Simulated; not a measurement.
# Pb2Yb2, PBE: a self-consistent calculation at fixed positions

Program: an electronic-structure code (development build), plane waves with its own PAW datasets. The cell matches entry 1537924 of the Crystallography Open Database, at 0.988 times its volume per atom.

## Input

Lengths are in Å, energies in eV and positions fractional. Keys for the starting density, mixing and convergence are left out.

```yaml
crystal:
  lattice:
    - [5.064643, 0.0, 0.0]
    - [0.0, 5.064643, 0.0]
    - [0.0, 0.0, 4.425213]
  atoms:
    - { symbol: Pb, position: [0.0, 0.0, 0.0] }
    - { symbol: Pb, position: [0.5, 0.5, 0.0] }
    - { symbol: Yb, position: [0.0, 0.5, 0.5] }
    - { symbol: Yb, position: [0.5, 0.0, 0.5] }
kpoints:
  mp_grid: { grid: [4, 4, 4], shift: [0.0, 0.0, 0.0] }
magnetization:
  spin_polarized: false
scf:
  occupations: { method: fermi_dirac }
  lower_state_search: "off"
hamiltonian:
  pseudopotentials: { kind: paw }
  xc: pbe
basis:
  ecutwfc: 420
```

## Result

- Free energy: -51404.8384 eV per cell, -12851.2096 eV per atom (its zero depends on the PAW datasets)
- Energy extrapolated to zero smearing: -51404.7614 eV per cell
- Valence electrons: 76
- k-points at the start of the run: 18
- Spin: not polarised

Electrons near each atom are the smooth valence density's integral over a sphere (radii in Å: Pb 1.40, Yb 1.40). The spheres may overlap, only waves up to 11 Å⁻¹ are summed, and the values aren't ionic charges.

| Atom | Electrons |
|---|---|
| Pb 1 | 12.13 |
| Pb 2 | 12.13 |
| Yb 3 | 22.03 |
| Yb 4 | 22.03 |

Long-wave Fourier components of the smooth valence density, as its integral over the cell times exp(-iG·r), in electrons:

| h k l | d, Å | Re | Im |
|---|---|---|---|
| 0 0 1 | 4.425 | -18.8 | 0.00 |
| 1 1 0 | 3.581 | -18.3 | 0.00 |
| 1 -1 0 | 3.581 | -18.3 | 0.00 |
| 1 1 1 | 2.784 | 45.1 | 0.00 |
| 1 1 -1 | 2.784 | 45.1 | 0.00 |
| 1 -1 1 | 2.784 | 45.1 | 0.00 |
| 1 -1 -1 | 2.784 | 45.1 | 0.00 |
| 0 2 0 | 2.532 | 41.8 | 0.00 |
| 2 0 0 | 2.532 | 41.8 | 0.00 |
| 0 0 2 | 2.213 | 36.2 | 0.00 |
| 0 2 1 | 2.198 | -16.5 | 0.00 |
| 0 2 -1 | 2.198 | -16.5 | 0.00 |
| 2 0 1 | 2.198 | -16.5 | 0.00 |
| 2 0 -1 | 2.198 | -16.5 | 0.00 |

This state isn't known to be the ground state.
